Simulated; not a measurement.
# Os2As4, r2SCAN: a self-consistent calculation at fixed positions

Program: an electronic-structure code (development build), plane waves with its own PAW datasets. The cell is strained, with displaced atoms. It was generated, and needn't be a real material.

## Input

Lengths are in Å, energies in eV and positions fractional. Keys for the starting density, mixing and convergence are left out.

```yaml
crystal:
  lattice:
    - [5.478182, -0.017184, 0.084811]
    - [-0.019656, 6.176107, -0.024525]
    - [0.047216, -0.011936, 2.972085]
  atoms:
    - { symbol: Os, position: [0.000891, 0.994262, 0.984031] }
    - { symbol: Os, position: [0.499784, 0.490571, 0.496867] }
    - { symbol: As, position: [0.179097, 0.365003, 0.99145] }
    - { symbol: As, position: [0.823529, 0.63211, 0.993768] }
    - { symbol: As, position: [0.669701, 0.124759, 0.503026] }
    - { symbol: As, position: [0.338344, 0.879785, 0.510371] }
kpoints:
  mp_grid: { grid: [4, 3, 6], shift: [0.5, 0.0, 0.0] }
magnetization:
  spin_polarized: false
scf:
  occupations: { method: fermi_dirac, width: 0.132 }
  lower_state_search: "off"
hamiltonian:
  pseudopotentials: { kind: paw }
  xc: r2scan
basis:
  ecutwfc: 500
```

## Result

- Free energy: -42254.9208 eV per cell, -7042.4868 eV per atom (its zero depends on the PAW datasets)
- Energy extrapolated to zero smearing: -42254.9139 eV per cell
- Valence electrons: 92
- k-points at the start of the run: 36
- Spin: not polarised

Electrons near each atom are the smooth valence density's integral over a sphere (radii in Å: Os 1.40, As 1.40). The spheres may overlap, only waves up to 11 Å⁻¹ are summed, and the values aren't ionic charges.

| Atom | Electrons |
|---|---|
| Os 1 | 15.17 |
| Os 2 | 15.20 |
| As 3 | 14.43 |
| As 4 | 14.39 |
| As 5 | 14.46 |
| As 6 | 14.41 |

Long-wave Fourier components of the smooth valence density, as the integral over the cell of the density times exp(-iG·r), in electrons:

| h k l | d, Å | Re | Im |
|---|---|---|---|
| 0 1 0 | 6.176 | 1.32 | -0.76 |
| 1 0 0 | 5.476 | -1.72 | 0.14 |
| 1 -1 0 | 4.110 | 9.47 | -1.07 |
| 1 1 0 | 4.085 | 6.21 | 0.83 |
| 0 2 0 | 3.088 | 17.0 | 1.74 |
| 0 0 1 | 2.971 | -0.04 | 2.51 |
| 2 0 0 | 2.738 | -4.40 | 0.59 |
| 1 -2 0 | 2.697 | -33.7 | 0.74 |
| 0 1 -1 | 2.686 | -9.40 | -0.10 |
| 1 2 0 | 2.683 | 31.3 | -1.12 |
| 0 1 1 | 2.669 | -9.86 | 1.82 |
| 1 0 1 | 2.646 | 33.8 | 0.60 |
| 1 0 -1 | 2.578 | 31.9 | -1.24 |
| 2 -1 0 | 2.509 | 22.1 | -0.54 |

This state isn't known to be the ground state.
